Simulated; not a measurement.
# H2Os6, PBE: a self-consistent calculation at fixed positions

Program: an electronic-structure code (development build), plane waves with its own PAW datasets. The cell is a known structure type with other elements put in, at an estimated volume. It was generated, and needn't be a real material.

## Input

Lengths are in Å, energies in eV and positions fractional. Keys for the starting density, mixing and convergence are left out.

```yaml
crystal:
  lattice:
    - [5.114964, 0.0, 0.0]
    - [-2.557482, 4.429692, 0.0]
    - [0.0, 0.0, 4.080339]
  atoms:
    - { symbol: H, position: [0.3333, 0.6667, 0.25] }
    - { symbol: H, position: [0.6666, 0.3333, 0.75] }
    - { symbol: Os, position: [0.833, 0.666, 0.25] }
    - { symbol: Os, position: [0.167, 0.833, 0.75] }
    - { symbol: Os, position: [0.334, 0.167, 0.25] }
    - { symbol: Os, position: [0.167, 0.334, 0.75] }
    - { symbol: Os, position: [0.833, 0.167, 0.25] }
    - { symbol: Os, position: [0.666, 0.833, 0.75] }
kpoints:
  mp_grid: { grid: [4, 4, 5], shift: [0.0, 0.0, 0.0] }
magnetization:
  spin_polarized: false
scf:
  occupations: { method: fermi_dirac }
  lower_state_search: "off"
hamiltonian:
  pseudopotentials: { kind: paw }
  xc: pbe
basis:
  ecutwfc: 420
```

## Result

- Free energy: -68329.1326 eV per cell, -8541.1416 eV per atom (its zero depends on the PAW datasets)
- Energy extrapolated to zero smearing: -68329.0451 eV per cell
- Valence electrons: 98
- k-points at the start of the run: 21
- Spin: not polarised

Electrons near each atom are the smooth valence density's integral over a sphere (radii in Å: H 0.66, Os 1.40). The spheres may overlap, only waves up to 11 Å⁻¹ are summed, and the values aren't ionic charges.

| Atom | Electrons |
|---|---|
| H 1 | 0.46 |
| H 2 | 0.46 |
| Os 3 | 15.49 |
| Os 4 | 15.49 |
| Os 5 | 15.49 |
| Os 6 | 15.49 |
| Os 7 | 15.49 |
| Os 8 | 15.49 |

Long-wave Fourier components of the smooth valence density, as its integral over the cell times exp(-iG·r), in electrons:

| h k l | d, Å | Re | Im |
|---|---|---|---|
| 0 1 0 | 4.430 | 11.2 | 0.00 |
| 1 0 0 | 4.430 | 11.2 | 0.00 |
| 1 -1 0 | 4.430 | 11.2 | 0.00 |
| 0 1 1 | 3.001 | -14.8 | 0.00 |
| 0 1 -1 | 3.001 | 14.8 | 0.00 |
| 1 0 1 | 3.001 | 14.8 | 0.00 |
| 1 0 -1 | 3.001 | -14.8 | 0.00 |
| 1 -1 1 | 3.001 | -14.8 | 0.00 |
| 1 -1 -1 | 3.001 | 14.8 | 0.00 |
| 1 1 0 | 2.558 | -14.1 | 0.00 |
| 1 -2 0 | 2.558 | -14.1 | 0.00 |
| 2 -1 0 | 2.558 | -14.1 | 0.00 |
| 0 2 0 | 2.215 | -18.6 | 0.00 |
| 2 0 0 | 2.215 | -18.6 | 0.00 |

This state isn't known to be the ground state.
